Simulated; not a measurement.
# Pt3Ge2La4, PBE: a self-consistent calculation at fixed positions

Program: an electronic-structure code (development build), plane waves with its own PAW datasets. The cell is a crystal's, with a point defect. It was generated, and needn't be a real material.

## Input

Lengths are in Å, energies in eV and positions fractional. Keys for the starting density, mixing and convergence are left out.

```yaml
crystal:
  lattice:
    - [5.000083, 2.907087, -0.003236]
    - [4.990059, -2.889976, 0.051815]
    - [1.685954, 0.078451, -8.058742]
  atoms:
    - { symbol: Pt, position: [0.246997, 0.00328, 0.99289] }
    - { symbol: Pt, position: [0.010354, 0.751187, 0.496009] }
    - { symbol: Pt, position: [0.725402, 0.995129, 0.98037] }
    - { symbol: Ge, position: [0.141513, 0.860374, 0.733156] }
    - { symbol: Ge, position: [0.864909, 0.148031, 0.264792] }
    - { symbol: La, position: [0.463543, 0.192834, 0.650809] }
    - { symbol: La, position: [0.807261, 0.490606, 0.836244] }
    - { symbol: La, position: [0.484611, 0.796893, 0.34972] }
    - { symbol: La, position: [0.200184, 0.510188, 0.149762] }
kpoints:
  mp_grid: { grid: [4, 4, 3], shift: [0.5, 0.5, 0.0] }
magnetization:
  spin_polarized: false
scf:
  occupations: { method: fermi_dirac }
  lower_state_search: "off"
hamiltonian:
  pseudopotentials: { kind: paw }
  xc: pbe
basis:
  ecutwfc: 420
```

## Result

- Free energy: -71167.1232 eV per cell, -7907.4581 eV per atom (its zero depends on the PAW datasets)
- Energy extrapolated to zero smearing: -71166.9966 eV per cell
- Valence electrons: 126
- k-points at the start of the run: 24
- Spin: not polarised

Electrons near each atom are the smooth valence density's integral over a sphere (radii in Å: Pt 1.40, Ge 1.40, La 1.40). The spheres may overlap, only waves up to 11 Å⁻¹ are summed, and the values aren't ionic charges.

| Atom | Electrons |
|---|---|
| Pt 1 | 17.02 |
| Pt 2 | 17.07 |
| Pt 3 | 16.95 |
| Ge 4 | 12.98 |
| Ge 5 | 12.84 |
| La 6 | 8.24 |
| La 7 | 8.23 |
| La 8 | 8.22 |
| La 9 | 8.21 |

Long-wave Fourier components of the smooth valence density, as its integral over the cell times exp(-iG·r), in electrons:

| h k l | d, Å | Re | Im |
|---|---|---|---|
| 0 0 1 | 8.066 | 13.4 | 2.85 |
| 0 1 0 | 4.988 | 34.9 | 14.9 |
| 1 0 0 | 4.986 | 18.9 | -3.96 |
| 1 1 0 | 4.894 | 12.8 | 12.4 |
| 1 1 1 | 4.613 | -5.74 | -16.2 |
| 1 0 1 | 4.485 | -0.80 | 1.04 |
| 0 1 1 | 4.415 | 9.95 | -11.3 |
| 0 1 -1 | 4.089 | 24.0 | -16.4 |
| 1 0 -1 | 4.034 | -15.0 | 2.03 |
| 0 0 2 | 4.033 | 9.72 | 4.53 |
| 1 1 -1 | 3.856 | -4.11 | -10.0 |
| 1 1 2 | 3.472 | -4.67 | 14.5 |
| 1 0 2 | 3.334 | -14.6 | -1.17 |
| 0 1 2 | 3.276 | 8.20 | 15.9 |

This state isn't known to be the ground state.
